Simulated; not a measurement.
# Sn4Ga2Ta10, PBE: a self-consistent calculation at fixed positions

Program: an electronic-structure code (development build), plane waves with its own PAW datasets. The cell is a known structure type with other elements put in, then strained and with its atoms displaced. It was generated, and needn't be a real material.

## Input

Lengths are in Å, energies in eV and positions fractional. Keys for the starting density, mixing and convergence are left out.

```yaml
crystal:
  lattice:
    - [0.00521, 0.001263, 5.212929]
    - [5.335309, -5.339714, 2.6105]
    - [5.342411, 5.352026, -2.599846]
  atoms:
    - { symbol: Sn, position: [0.683413, 0.506843, 0.844228] }
    - { symbol: Sn, position: [0.2013, 0.144567, 0.49911] }
    - { symbol: Sn, position: [0.365107, 0.450681, 0.159003] }
    - { symbol: Sn, position: [0.872842, 0.834344, 0.489626] }
    - { symbol: Ga, position: [0.27411, 0.981715, 0.002277] }
    - { symbol: Ga, position: [0.745058, 0.946039, 0.024003] }
    - { symbol: Ta, position: [0.706923, 0.496293, 0.511423] }
    - { symbol: Ta, position: [0.176986, 0.517812, 0.455526] }
    - { symbol: Ta, position: [0.253509, 0.870146, 0.309795] }
    - { symbol: Ta, position: [0.101353, 0.707, 0.830897] }
    - { symbol: Ta, position: [0.822864, 0.150467, 0.701493] }
    - { symbol: Ta, position: [0.903697, 0.257268, 0.126004] }
    - { symbol: Ta, position: [0.270626, 0.291569, 0.833956] }
    - { symbol: Ta, position: [0.434996, 0.867533, 0.695978] }
    - { symbol: Ta, position: [0.694103, 0.676122, 0.155238] }
    - { symbol: Ta, position: [0.572938, 0.13972, 0.25311] }
kpoints:
  mp_grid: { grid: [4, 3, 3], shift: [0.0, 0.5, 0.0] }
magnetization:
  spin_polarized: false
scf:
  occupations: { method: fermi_dirac }
  lower_state_search: "off"
hamiltonian:
  pseudopotentials: { kind: paw }
  xc: pbe
basis:
  ecutwfc: 420
```

## Result

- Free energy: -130981.3364 eV per cell, -8186.3335 eV per atom (its zero depends on the PAW datasets)
- Energy extrapolated to zero smearing: -130981.1775 eV per cell
- Valence electrons: 212
- k-points at the start of the run: 19
- Spin: not polarised

Electrons near each atom are the smooth valence density's integral over a sphere (radii in Å: Sn 1.40, Ga 1.40, Ta 1.40). The spheres may overlap, only waves up to 11 Å⁻¹ are summed, and the values aren't ionic charges.

| Atom | Electrons |
|---|---|
| Sn 1 | 12.65 |
| Sn 2 | 12.77 |
| Sn 3 | 12.76 |
| Sn 4 | 12.76 |
| Ga 5 | 12.62 |
| Ga 6 | 12.58 |
| Ta 7 | 11.29 |
| Ta 8 | 11.41 |
| Ta 9 | 11.25 |
| Ta 10 | 11.09 |
| Ta 11 | 11.10 |
| Ta 12 | 11.20 |
| Ta 13 | 11.15 |
| Ta 14 | 11.25 |
| Ta 15 | 11.26 |
| Ta 16 | 11.45 |

Long-wave Fourier components of the smooth valence density, as its integral over the cell times exp(-iG·r), in electrons:

| h k l | d, Å | Re | Im |
|---|---|---|---|
| 0 0 1 | 7.564 | 4.38 | -3.50 |
| 0 1 0 | 7.547 | 8.04 | 1.54 |
| 0 1 -1 | 5.346 | 6.24 | -1.36 |
| 0 1 1 | 5.339 | 2.68 | -4.99 |
| 1 1 0 | 4.688 | -1.49 | -7.00 |
| 1 0 0 | 4.687 | -3.42 | -1.35 |
| 1 1 -1 | 4.685 | -7.04 | -1.40 |
| 1 0 -1 | 4.681 | -11.2 | -1.72 |
| 0 0 2 | 3.782 | 7.50 | -4.34 |
| 0 2 0 | 3.773 | 11.8 | 5.56 |
| 1 0 1 | 3.527 | -11.8 | 11.9 |
| 1 1 1 | 3.527 | 10.9 | -0.11 |
| 1 1 -2 | 3.523 | -7.97 | 0.14 |
| 1 2 0 | 3.523 | -8.99 | -6.14 |

This state isn't known to be the ground state.
